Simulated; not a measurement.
# Fe2Cl6, a composed functional: a self-consistent calculation at fixed positions

Program: an electronic-structure code (development build), plane waves with its own PAW datasets. The cell is strained, with displaced atoms. It was generated, and needn't be a real material.

## Input

Lengths are in Å, energies in eV and positions fractional. Keys for the starting density, mixing and convergence are left out.

```yaml
crystal:
  lattice:
    - [3.042521, -5.250847, -0.011361]
    - [-3.114976, 1.721008, 5.855478]
    - [-3.087593, -5.276869, 0.048624]
  atoms:
    - { symbol: Fe, position: [0.641415, 0.954677, 0.688015] }
    - { symbol: Fe, position: [0.314945, 0.003276, 0.315213] }
    - { symbol: Cl, position: [0.541495, 0.252959, 0.512085] }
    - { symbol: Cl, position: [0.807657, 0.243093, 0.946034] }
    - { symbol: Cl, position: [0.115916, 0.200581, 0.28054] }
    - { symbol: Cl, position: [0.463872, 0.746112, 0.407993] }
    - { symbol: Cl, position: [0.151646, 0.707832, 0.093386] }
    - { symbol: Cl, position: [0.84095, 0.772008, 0.726262] }
kpoints:
  mp_grid: { grid: [4, 3, 4], shift: [0.0, 0.0, 0.0] }
magnetization:
  spin_polarized: false
scf:
  occupations: { method: fermi_dirac }
  lower_state_search: "off"
hamiltonian:
  pseudopotentials: { kind: paw }
  xc: { exchange: b88, correlation: lyp }
basis:
  ecutwfc: 420
```

## Result

- Free energy: -15487.3933 eV per cell, -1935.9242 eV per atom (its zero depends on the PAW datasets)
- Energy extrapolated to zero smearing: -15487.1802 eV per cell
- Valence electrons: 74
- k-points at the start of the run: 26
- Spin: not polarised

Electrons near each atom are the smooth valence density's integral over a sphere (radii in Å: Fe 1.40, Cl 1.28). The spheres may overlap, only waves up to 11 Å⁻¹ are summed, and the values aren't ionic charges.

| Atom | Electrons |
|---|---|
| Fe 1 | 15.33 |
| Fe 2 | 15.47 |
| Cl 3 | 6.11 |
| Cl 4 | 6.10 |
| Cl 5 | 6.18 |
| Cl 6 | 6.10 |
| Cl 7 | 6.11 |
| Cl 8 | 6.21 |

Long-wave Fourier components of the smooth valence density, as its integral over the cell times exp(-iG·r), in electrons:

| h k l | d, Å | Re | Im |
|---|---|---|---|
| 0 1 0 | 5.831 | 29.0 | 3.72 |
| 1 -1 0 | 5.071 | -13.4 | 0.75 |
| 0 0 1 | 5.058 | -12.9 | -3.64 |
| 1 0 1 | 5.050 | -16.1 | -0.94 |
| 0 1 1 | 4.585 | -17.2 | -1.40 |
| 1 -1 1 | 4.496 | -20.5 | 2.93 |
| 1 0 0 | 4.492 | -12.3 | -0.25 |
| 1 -2 0 | 3.390 | -1.76 | 1.02 |
| 1 1 1 | 3.375 | -12.4 | -3.69 |
| 0 1 -1 | 3.344 | -4.94 | -0.57 |
| 1 -1 -1 | 3.064 | 13.1 | -0.28 |
| 1 0 2 | 3.056 | 12.8 | 0.62 |
| 2 -1 1 | 3.034 | 10.7 | 1.24 |
| 0 2 1 | 2.950 | -16.3 | -3.56 |

This state isn't known to be the ground state.
